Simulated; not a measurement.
# C5O2H8, r2SCAN: a self-consistent calculation at fixed positions

Program: an electronic-structure code (development build), plane waves with its own PAW datasets. The system is an isolated atom, molecule or cluster in a periodic box.

## Input

Lengths are in Å, energies in eV and positions fractional. Keys for the starting density, mixing and convergence are left out.

```yaml
crystal:
  lattice:
    - [12.920219, 0.0, 0.0]
    - [0.0, 11.578558, 0.0]
    - [0.0, 0.0, 11.024396]
  atoms:
    - { symbol: C, position: [0.474244364, 0.363611791, 0.398570994] }
    - { symbol: C, position: [0.480376341, 0.469758109, 0.463651004] }
    - { symbol: C, position: [0.584139863, 0.519213262, 0.484776205] }
    - { symbol: O, position: [0.603164848, 0.603157917, 0.436060947] }
    - { symbol: O, position: [0.384007002, 0.512646574, 0.505957224] }
    - { symbol: C, position: [0.360531906, 0.605401704, 0.44255613] }
    - { symbol: C, position: [0.652552176, 0.462113394, 0.580719054] }
    - { symbol: H, position: [0.40401634, 0.330607183, 0.373658753] }
    - { symbol: H, position: [0.545092811, 0.328592241, 0.357320881] }
    - { symbol: H, position: [0.29447058, 0.650025553, 0.465331396] }
    - { symbol: H, position: [0.431163507, 0.671407759, 0.439540338] }
    - { symbol: H, position: [0.353629792, 0.584582472, 0.345109548] }
    - { symbol: H, position: [0.692975958, 0.395567847, 0.538038844] }
    - { symbol: H, position: [0.70552942, 0.53335398, 0.621300225] }
    - { symbol: H, position: [0.610052364, 0.427236384, 0.654890452] }
kpoints:
  mp_grid: { grid: [1, 1, 1], shift: [0.0, 0.0, 0.0] }
magnetization:
  spin_polarized: false
scf:
  occupations: { method: methfessel_paxton, width: 0.024 }
  lower_state_search: "off"
hamiltonian:
  pseudopotentials: { kind: paw }
  xc: r2scan
basis:
  ecutwfc: 500
```

## Result

- Free energy: -2519.4687 eV per cell, -167.9646 eV per atom (its zero depends on the PAW datasets)
- Energy extrapolated to zero smearing: -2519.4687 eV per cell
- Valence electrons: 40
- k-points at the start of the run: 1
- Spin: not polarised

Electrons near each atom are the smooth valence density's integral over a sphere (radii in Å: C 1.06, O 0.95, H 0.66). The spheres may overlap, only waves up to 11 Å⁻¹ are summed, and the values aren't ionic charges.

| Atom | Electrons |
|---|---|
| C 1 | 4.48 |
| C 2 | 4.67 |
| C 3 | 5.58 |
| O 4 | 6.11 |
| O 5 | 6.08 |
| C 6 | 5.05 |
| C 7 | 4.66 |
| H 8 | 0.96 |
| H 9 | 0.86 |
| H 10 | 0.97 |
| H 11 | 0.79 |
| H 12 | 0.88 |
| H 13 | 0.93 |
| H 14 | 0.79 |
| H 15 | 0.91 |

Long-wave Fourier components of the smooth valence density, as its integral over the cell times exp(-iG·r), in electrons:

| h k l | d, Å | Re | Im |
|---|---|---|---|
| 1 0 0 | 12.920 | -29.7 | 0.72 |
| 0 1 0 | 11.579 | -32.8 | 2.01 |
| 0 0 1 | 11.024 | -34.7 | -6.22 |
| 1 1 0 | 8.623 | 25.8 | -1.59 |
| 1 -1 0 | 8.623 | 22.6 | -0.86 |
| 1 0 1 | 8.386 | 22.1 | 5.80 |
| 1 0 -1 | 8.386 | 29.4 | -6.29 |
| 0 1 1 | 7.984 | 29.6 | 1.02 |
| 0 1 -1 | 7.984 | 27.8 | -6.22 |
| 1 1 1 | 6.792 | -19.5 | -1.37 |
| 1 1 -1 | 6.792 | -25.7 | 4.87 |
| 1 -1 1 | 6.792 | -17.0 | -4.90 |
| 1 -1 -1 | 6.792 | -22.8 | 4.09 |
| 2 0 0 | 6.460 | 8.20 | -0.26 |

This state isn't known to be the ground state.
